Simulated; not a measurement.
# CaAl2Ge2, PBEsol with spin-orbit coupling: a self-consistent calculation at fixed positions

Program: an electronic-structure code (development build), plane waves with its own PAW datasets. The cell matches entry 8101147 of the Crystallography Open Database, at 1.014 times its volume per atom.

## Input

Lengths are in Å, energies in eV and positions fractional. Keys for the starting density, mixing and convergence are left out.

```yaml
crystal:
  lattice:
    - [4.195817, 0.0, 0.0]
    - [-2.097909, 3.633689, 0.0]
    - [0.0, 0.0, 7.21093]
  atoms:
    - { symbol: Ca, position: [0.0, 0.0, 0.0] }
    - { symbol: Al, position: [0.3333, 0.6667, 0.6293] }
    - { symbol: Al, position: [0.6667, 0.3333, 0.3707] }
    - { symbol: Ge, position: [0.3333, 0.6667, 0.26217] }
    - { symbol: Ge, position: [0.6667, 0.3333, 0.73783] }
kpoints:
  mp_grid: { grid: [5, 5, 3], shift: [0.0, 0.0, 0.0] }
magnetization:
  noncollinear: true
  spin_orbit: true
scf:
  occupations: { method: fermi_dirac, width: 0.0443 }
hamiltonian:
  pseudopotentials: { kind: paw_fr }
  xc: pbesol
basis:
  ecutwfc: 420
```

## Result

- Free energy: -11352.0088 eV per cell, -2270.4018 eV per atom (its zero depends on the PAW datasets)
- Energy extrapolated to zero smearing: -11352.0055 eV per cell
- Valence electrons: 44
- k-points at the start of the run: 24
- Spin: spinor wavefunctions, with every site's spin moment under 0.01 μB

Electrons near each atom are the smooth valence density's integral over a sphere (radii in Å: Ca 1.40, Al 1.40, Ge 1.40). The spheres may overlap, only waves up to 11 Å⁻¹ are summed, and the values aren't ionic charges.

| Atom | Electrons |
|---|---|
| Ca 1 | 8.48 |
| Al 2 | 2.10 |
| Al 3 | 2.10 |
| Ge 4 | 13.21 |
| Ge 5 | 13.21 |

Long-wave Fourier components of the smooth valence density, as its integral over the cell times exp(-iG·r), in electrons:

| h k l | d, Å | Re | Im |
|---|---|---|---|
| 0 0 1 | 7.211 | 3.66 | 0.00 |
| 0 1 0 | 3.634 | -5.25 | 0.00 |
| 1 0 0 | 3.634 | -5.25 | 0.00 |
| 1 -1 0 | 3.634 | -5.26 | 0.00 |
| 0 0 2 | 3.606 | -14.9 | 0.00 |
| 0 1 1 | 3.245 | 23.9 | 0.00 |
| 0 1 -1 | 3.245 | -9.59 | 0.00 |
| 1 0 1 | 3.245 | -9.59 | 0.00 |
| 1 0 -1 | 3.245 | 23.9 | 0.00 |
| 1 -1 1 | 3.245 | 23.9 | 0.00 |
| 1 -1 -1 | 3.245 | -9.59 | 0.00 |
| 0 1 2 | 2.559 | 11.5 | 0.00 |
| 0 1 -2 | 2.559 | 15.6 | 0.00 |
| 1 0 2 | 2.559 | 15.6 | 0.00 |

This state isn't known to be the ground state.
